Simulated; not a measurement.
# Ni4O8H4, revPBE: a self-consistent calculation at fixed positions

Program: an electronic-structure code (development build), plane waves with its own PAW datasets. The cell is a known structure type with other elements put in, then strained and with its atoms displaced. It was generated, and needn't be a real material.

## Input

Lengths are in Å, energies in eV and positions fractional. Keys for the starting density, mixing and convergence are left out.

```yaml
crystal:
  lattice:
    - [10.876675, -0.094425, 0.040748]
    - [-0.025414, 2.844359, 0.01645]
    - [0.017396, 0.026093, 4.481725]
  atoms:
    - { symbol: Ni, position: [0.148934, 0.23598, 0.927583] }
    - { symbol: Ni, position: [0.359947, 0.777008, 0.449159] }
    - { symbol: Ni, position: [0.64877, 0.236566, 0.555052] }
    - { symbol: Ni, position: [0.849576, 0.732688, 0.084939] }
    - { symbol: O, position: [0.812674, 0.248074, 0.346661] }
    - { symbol: O, position: [0.678227, 0.745439, 0.804601] }
    - { symbol: O, position: [0.31424, 0.28655, 0.230977] }
    - { symbol: O, position: [0.189047, 0.727704, 0.717135] }
    - { symbol: O, position: [0.923457, 0.271969, 0.803407] }
    - { symbol: O, position: [0.561065, 0.731426, 0.280083] }
    - { symbol: O, position: [0.420042, 0.242365, 0.667037] }
    - { symbol: O, position: [0.066017, 0.771694, 0.195782] }
    - { symbol: H, position: [0.886105, 0.261035, 0.628152] }
    - { symbol: H, position: [0.611815, 0.725692, 0.117481] }
    - { symbol: H, position: [0.392746, 0.236899, 0.888507] }
    - { symbol: H, position: [0.109688, 0.730063, 0.408873] }
kpoints:
  mp_grid: { grid: [2, 6, 4], shift: [0.0, 0.5, 0.5] }
magnetization:
  spin_polarized: false
scf:
  occupations: { method: methfessel_paxton, width: 0.0575 }
  lower_state_search: "off"
hamiltonian:
  pseudopotentials: { kind: paw }
  xc: revpbe
basis:
  ecutwfc: 420
```

## Result

- Free energy: -27977.0066 eV per cell, -1748.5629 eV per atom (its zero depends on the PAW datasets)
- Energy extrapolated to zero smearing: -27977.0054 eV per cell
- Valence electrons: 124
- k-points at the start of the run: 24
- Spin: not polarised

Electrons near each atom are the smooth valence density's integral over a sphere (radii in Å: Ni 1.38, O 0.95, H 0.66). The spheres may overlap, only waves up to 11 Å⁻¹ are summed, and the values aren't ionic charges.

| Atom | Electrons |
|---|---|
| Ni 1 | 18.42 |
| Ni 2 | 18.85 |
| Ni 3 | 18.10 |
| Ni 4 | 17.88 |
| O 5 | 5.64 |
| O 6 | 5.63 |
| O 7 | 5.67 |
| O 8 | 5.71 |
| O 9 | 5.86 |
| O 10 | 5.84 |
| O 11 | 5.85 |
| O 12 | 5.69 |
| H 13 | 1.34 |
| H 14 | 1.25 |
| H 15 | 0.90 |
| H 16 | 0.83 |

Long-wave Fourier components of the smooth valence density, as its integral over the cell times exp(-iG·r), in electrons:

| h k l | d, Å | Re | Im |
|---|---|---|---|
| 1 0 0 | 10.875 | -1.35 | 0.31 |
| 2 0 0 | 5.438 | -18.3 | 1.36 |
| 0 0 1 | 4.481 | -3.82 | -0.65 |
| 1 0 1 | 4.155 | 38.6 | -0.11 |
| 1 0 -1 | 4.132 | 32.3 | -0.84 |
| 3 0 0 | 3.625 | -0.92 | -1.89 |
| 2 0 1 | 3.472 | 19.6 | -6.21 |
| 2 0 -1 | 3.445 | -19.3 | -2.44 |
| 0 1 0 | 2.844 | 0.96 | -0.21 |
| 3 0 1 | 2.829 | -38.0 | 4.87 |
| 3 0 -1 | 2.808 | -36.9 | 1.84 |
| 1 -1 0 | 2.763 | -1.29 | -1.37 |
| 1 1 0 | 2.740 | -2.14 | -3.30 |
| 4 0 0 | 2.719 | -49.3 | 1.29 |

This state isn't known to be the ground state.
